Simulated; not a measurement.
# Mg2Ga3Al, r2SCAN: a self-consistent calculation at fixed positions

Program: an electronic-structure code (development build), plane waves with its own PAW datasets. The cell is a crystal's, with a point defect. It was generated, and needn't be a real material.

## Input

Lengths are in Å, energies in eV and positions fractional. Keys for the starting density, mixing and convergence are left out.

```yaml
crystal:
  lattice:
    - [4.26246, -0.008831, 0.020708]
    - [-2.138878, 3.769989, -0.00739]
    - [0.033292, 0.005503, 6.972721]
  atoms:
    - { symbol: Mg, position: [0.07331, 0.027644, 0.23828] }
    - { symbol: Mg, position: [0.060281, 0.086784, 0.754594] }
    - { symbol: Ga, position: [0.372936, 0.709093, 0.413182] }
    - { symbol: Ga, position: [0.66881, 0.318397, 0.960073] }
    - { symbol: Al, position: [0.349023, 0.639899, 0.036562] }
    - { symbol: Ga, position: [0.628984, 0.327075, 0.545997] }
kpoints:
  mp_grid: { grid: [5, 5, 3], shift: [0.0, 0.5, 0.5] }
magnetization:
  spin_polarized: false
scf:
  occupations: { method: fermi_dirac, width: 0.0105 }
  lower_state_search: "off"
hamiltonian:
  pseudopotentials: { kind: paw }
  xc: r2scan
basis:
  ecutwfc: 500
```

## Result

- Free energy: -15764.0617 eV per cell, -2627.3436 eV per atom (its zero depends on the PAW datasets)
- Energy extrapolated to zero smearing: -15764.0608 eV per cell
- Valence electrons: 62
- k-points at the start of the run: 38
- Spin: not polarised

Electrons near each atom are the smooth valence density's integral over a sphere (radii in Å: Mg 1.40, Ga 1.40, Al 1.40). The spheres may overlap, only waves up to 11 Å⁻¹ are summed, and the values aren't ionic charges.

| Atom | Electrons |
|---|---|
| Mg 1 | 8.94 |
| Mg 2 | 8.95 |
| Ga 3 | 12.19 |
| Ga 4 | 12.27 |
| Al 5 | 2.26 |
| Ga 6 | 12.12 |

Long-wave Fourier components of the smooth valence density, as its integral over the cell times exp(-iG·r), in electrons:

| h k l | d, Å | Re | Im |
|---|---|---|---|
| 0 0 1 | 6.973 | -7.01 | -0.33 |
| 0 1 0 | 3.765 | 1.97 | -13.0 |
| 1 -1 0 | 3.716 | 0.25 | -9.01 |
| 1 0 0 | 3.703 | -5.54 | 1.75 |
| 0 0 2 | 3.486 | 7.25 | 7.03 |
| 0 1 1 | 3.316 | 14.9 | -9.77 |
| 0 1 -1 | 3.311 | -9.43 | -6.12 |
| 1 -1 1 | 3.290 | 7.88 | -4.71 |
| 1 0 1 | 3.283 | -0.53 | 7.18 |
| 1 -1 -1 | 3.269 | -3.37 | -5.79 |
| 1 0 -1 | 3.258 | 16.0 | 5.66 |
| 0 1 2 | 2.560 | -26.6 | -6.37 |
| 0 1 -2 | 2.556 | -11.8 | -2.46 |
| 1 -1 2 | 2.552 | -28.6 | -13.4 |

This state isn't known to be the ground state.
